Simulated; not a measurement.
# O3TiBa, a composed functional: a self-consistent calculation at fixed positions

Program: an electronic-structure code (development build), plane waves with its own PAW datasets. The cell matches entry 1542189 of the Crystallography Open Database, at 0.976 times its volume per atom.

## Input

Lengths are in Å, energies in eV and positions fractional. Keys for the starting density, mixing and convergence are left out.

```yaml
crystal:
  lattice:
    - [4.04891905, 0.0, 0.0]
    - [0.0, 4.04891905, 0.0]
    - [0.0, 0.0, 4.04891905]
  atoms:
    - { symbol: O, position: [0.0, 0.0, 0.5], spin: 0.0 }
    - { symbol: O, position: [0.5, 0.0, 0.0], spin: 0.0 }
    - { symbol: O, position: [0.0, 0.5, 0.0], spin: 0.0 }
    - { symbol: Ti, position: [0.5, 0.5, 0.5], spin: 1.0 }
    - { symbol: Ba, position: [0.0, 0.0, 0.0], spin: 0.0 }
kpoints:
  mp_grid: { grid: [5, 5, 5], shift: [0, 0, 0] }
magnetization:
  spin_polarized: true
scf:
  occupations: { method: fermi_dirac }
hamiltonian:
  pseudopotentials: { kind: paw }
  xc:
    exchange: pbe
    correlation: pbe
    exx: { coeff: 0.197, omega: 0.263 }
basis:
  ecutwfc: 420
```

## Result

- Free energy: -10144.6372 eV per cell, -2028.9274 eV per atom (its zero depends on the PAW datasets)
- Energy extrapolated to zero smearing: -10144.6127 eV per cell
- Valence electrons: 40
- k-points at the start of the run: 10
- Spin: collinear
- Total spin moment of the cell: about 2.8 μB

Electrons near each atom are the smooth valence density's integral over a sphere (radii in Å: O 0.95, Ti 1.40, Ba 1.40). The spheres may overlap, only waves up to 11 Å⁻¹ are summed, and the values aren't ionic charges. The spin moments are the program's own, from other spheres that don't overlap.

| Atom | Electrons | Spin moment, μB |
|---|---|---|
| O 1 | 5.78 | 0.17 |
| O 2 | 5.78 | 0.17 |
| O 3 | 5.78 | 0.17 |
| Ti 4 | 10.27 | 1.80 |
| Ba 5 | 8.75 | 0.16 |

Long-wave Fourier components of the smooth valence density, as its integral over the cell times exp(-iG·r), in electrons:

| h k l | d, Å | Re | Im |
|---|---|---|---|
| 0 0 1 | 4.049 | 1.97 | 0.00 |
| 0 1 0 | 4.049 | 1.97 | 0.00 |
| 1 0 0 | 4.049 | 1.97 | 0.00 |
| 0 1 1 | 2.863 | 5.80 | 0.00 |
| 0 1 -1 | 2.863 | 5.80 | 0.00 |
| 1 0 1 | 2.863 | 5.80 | 0.00 |
| 1 0 -1 | 2.863 | 5.80 | 0.00 |
| 1 1 0 | 2.863 | 5.80 | 0.00 |
| 1 -1 0 | 2.863 | 5.80 | 0.00 |
| 1 1 1 | 2.338 | -15.0 | 0.00 |
| 1 1 -1 | 2.338 | -15.0 | 0.00 |
| 1 -1 1 | 2.338 | -15.0 | 0.00 |
| 1 -1 -1 | 2.338 | -15.0 | 0.00 |
| 0 0 2 | 2.025 | 15.5 | 0.00 |

This state isn't known to be the ground state.
